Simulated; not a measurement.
# F6NaCrRb2, a composed functional: a self-consistent calculation at fixed positions

Program: an electronic-structure code (development build), plane waves with its own PAW datasets. The cell is a known structure type with other elements put in, then strained and with its atoms displaced. It was generated, and needn't be a real material.

## Input

Lengths are in Å, energies in eV and positions fractional. Keys for the starting density, mixing and convergence are left out.

```yaml
crystal:
  lattice:
    - [-0.014067, 4.1724, 4.16947]
    - [4.163924, -0.000359, 4.155761]
    - [4.172372, 4.16714, -0.008806]
  atoms:
    - { symbol: F, position: [0.738545, 0.260304, 0.252678] }
    - { symbol: F, position: [0.237333, 0.746784, 0.245131] }
    - { symbol: F, position: [0.216635, 0.766826, 0.793638] }
    - { symbol: F, position: [0.795214, 0.237392, 0.758633] }
    - { symbol: F, position: [0.240552, 0.282019, 0.766849] }
    - { symbol: F, position: [0.776583, 0.840796, 0.226577] }
    - { symbol: Na, position: [0.48906, 0.502934, 0.542504] }
    - { symbol: Cr, position: [0.047254, 0.948874, 0.015255] }
    - { symbol: Rb, position: [0.265872, 0.253627, 0.259505] }
    - { symbol: Rb, position: [0.752621, 0.758792, 0.743906] }
kpoints:
  mp_grid: { grid: [4, 4, 4], shift: [0.5, 0.0, 0.5] }
magnetization:
  spin_polarized: false
scf:
  occupations: { method: fermi_dirac }
  lower_state_search: "off"
hamiltonian:
  pseudopotentials: { kind: paw }
  xc: { exchange: r2scan, correlation: pbe }
basis:
  ecutwfc: 500
```

## Result

- Free energy: -16293.6082 eV per cell, -1629.3608 eV per atom (its zero depends on the PAW datasets)
- Energy extrapolated to zero smearing: -16293.4885 eV per cell
- Valence electrons: 83
- k-points at the start of the run: 32
- Spin: not polarised

Electrons near each atom are the smooth valence density's integral over a sphere (radii in Å: F 0.96, Na 1.40, Cr 1.40, Rb 1.40). The spheres may overlap, only waves up to 11 Å⁻¹ are summed, and the values aren't ionic charges.

| Atom | Electrons |
|---|---|
| F 1 | 6.74 |
| F 2 | 6.83 |
| F 3 | 6.86 |
| F 4 | 6.75 |
| F 5 | 6.76 |
| F 6 | 6.87 |
| Na 7 | 8.71 |
| Cr 8 | 15.32 |
| Rb 9 | 7.50 |
| Rb 10 | 7.49 |

Long-wave Fourier components of the smooth valence density, as the integral over the cell of the density times exp(-iG·r), in electrons:

| h k l | d, Å | Re | Im |
|---|---|---|---|
| 1 0 0 | 4.829 | 7.41 | -3.91 |
| 0 0 1 | 4.821 | 7.14 | 0.81 |
| 0 1 0 | 4.808 | 6.14 | 2.44 |
| 1 1 1 | 4.807 | 10.3 | -0.59 |
| 0 1 1 | 4.175 | 18.3 | -0.23 |
| 1 0 1 | 4.170 | 18.7 | -3.89 |
| 1 1 0 | 4.167 | 20.9 | 6.93 |
| 1 0 -1 | 2.957 | 13.3 | -3.28 |
| 1 -1 0 | 2.952 | 11.3 | -2.17 |
| 2 1 1 | 2.949 | 14.6 | 1.49 |
| 1 1 2 | 2.949 | 11.8 | -6.48 |
| 0 1 -1 | 2.946 | 13.3 | 9.27 |
| 1 2 1 | 2.941 | 16.3 | 8.76 |
| 1 -1 -1 | 2.522 | 1.61 | -7.15 |

This state isn't known to be the ground state. Spin polarisation was switched off, and a magnetic state may lie much lower.
